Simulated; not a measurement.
# Li2S2O6F2, r2SCAN: a self-consistent calculation at fixed positions

Program: an electronic-structure code (development build), plane waves with its own PAW datasets. The cell is strained, with displaced atoms. It was generated, and needn't be a real material.

## Input

Lengths are in Å, energies in eV and positions fractional. Keys for the starting density, mixing and convergence are left out.

```yaml
crystal:
  lattice:
    - [4.097757, 3.618441, -0.020304]
    - [4.132041, -3.656864, 0.00724]
    - [0.007618, 0.018001, -4.821216]
  atoms:
    - { symbol: Li, position: [0.20401, 0.807835, 0.014069] }
    - { symbol: Li, position: [0.798188, 0.195241, 0.986705] }
    - { symbol: S, position: [0.290001, 0.289014, 0.739808] }
    - { symbol: S, position: [0.707976, 0.710453, 0.282184] }
    - { symbol: O, position: [0.531665, 0.212176, 0.789855] }
    - { symbol: O, position: [0.790008, 0.464427, 0.231285] }
    - { symbol: O, position: [0.474014, 0.770887, 0.22508] }
    - { symbol: O, position: [0.213432, 0.514334, 0.792579] }
    - { symbol: F, position: [0.292862, 0.267142, 0.412918] }
    - { symbol: F, position: [0.725951, 0.71333, 0.593441] }
    - { symbol: O, position: [0.111824, 0.140821, 0.815855] }
    - { symbol: O, position: [0.884976, 0.851666, 0.169332] }
kpoints:
  mp_grid: { grid: [4, 4, 4], shift: [0.0, 0.0, 0.0] }
magnetization:
  spin_polarized: false
scf:
  occupations: { method: fermi_dirac }
  lower_state_search: "off"
hamiltonian:
  pseudopotentials: { kind: paw }
  xc: r2scan
basis:
  ecutwfc: 500
```

## Result

- Free energy: -7251.8552 eV per cell, -604.3213 eV per atom (its zero depends on the PAW datasets)
- Energy extrapolated to zero smearing: -7251.8552 eV per cell
- Valence electrons: 68
- k-points at the start of the run: 36
- Spin: not polarised

Electrons near each atom are the smooth valence density's integral over a sphere (radii in Å: Li 1.40, S 1.32, O 0.95, F 0.96). The spheres may overlap, only waves up to 11 Å⁻¹ are summed, and the values aren't ionic charges.

| Atom | Electrons |
|---|---|
| Li 1 | 3.82 |
| Li 2 | 4.05 |
| S 3 | 11.97 |
| S 4 | 11.81 |
| O 5 | 6.18 |
| O 6 | 6.12 |
| O 7 | 6.25 |
| O 8 | 6.30 |
| F 9 | 6.86 |
| F 10 | 6.92 |
| O 11 | 6.13 |
| O 12 | 6.08 |

Long-wave Fourier components of the smooth valence density, as its integral over the cell times exp(-iG·r), in electrons:

| h k l | d, Å | Re | Im |
|---|---|---|---|
| 0 1 0 | 5.476 | -4.74 | -0.72 |
| 1 0 0 | 5.425 | -3.27 | 0.42 |
| 0 0 1 | 4.821 | 1.96 | 0.17 |
| 1 1 0 | 4.115 | -14.4 | -0.22 |
| 1 -1 0 | 3.638 | 16.6 | -1.02 |
| 0 1 -1 | 3.625 | -10.4 | -0.64 |
| 1 0 1 | 3.618 | 17.9 | -0.09 |
| 0 1 1 | 3.612 | 19.2 | 0.26 |
| 1 0 -1 | 3.590 | -7.37 | -1.16 |
| 1 1 1 | 3.135 | 2.45 | 0.78 |
| 1 1 -1 | 3.125 | 22.5 | 2.33 |
| 1 -1 1 | 2.914 | -11.6 | 1.86 |
| 1 -1 -1 | 2.893 | -7.89 | 0.69 |
| 0 2 0 | 2.738 | -17.5 | -0.98 |

This state isn't known to be the ground state.
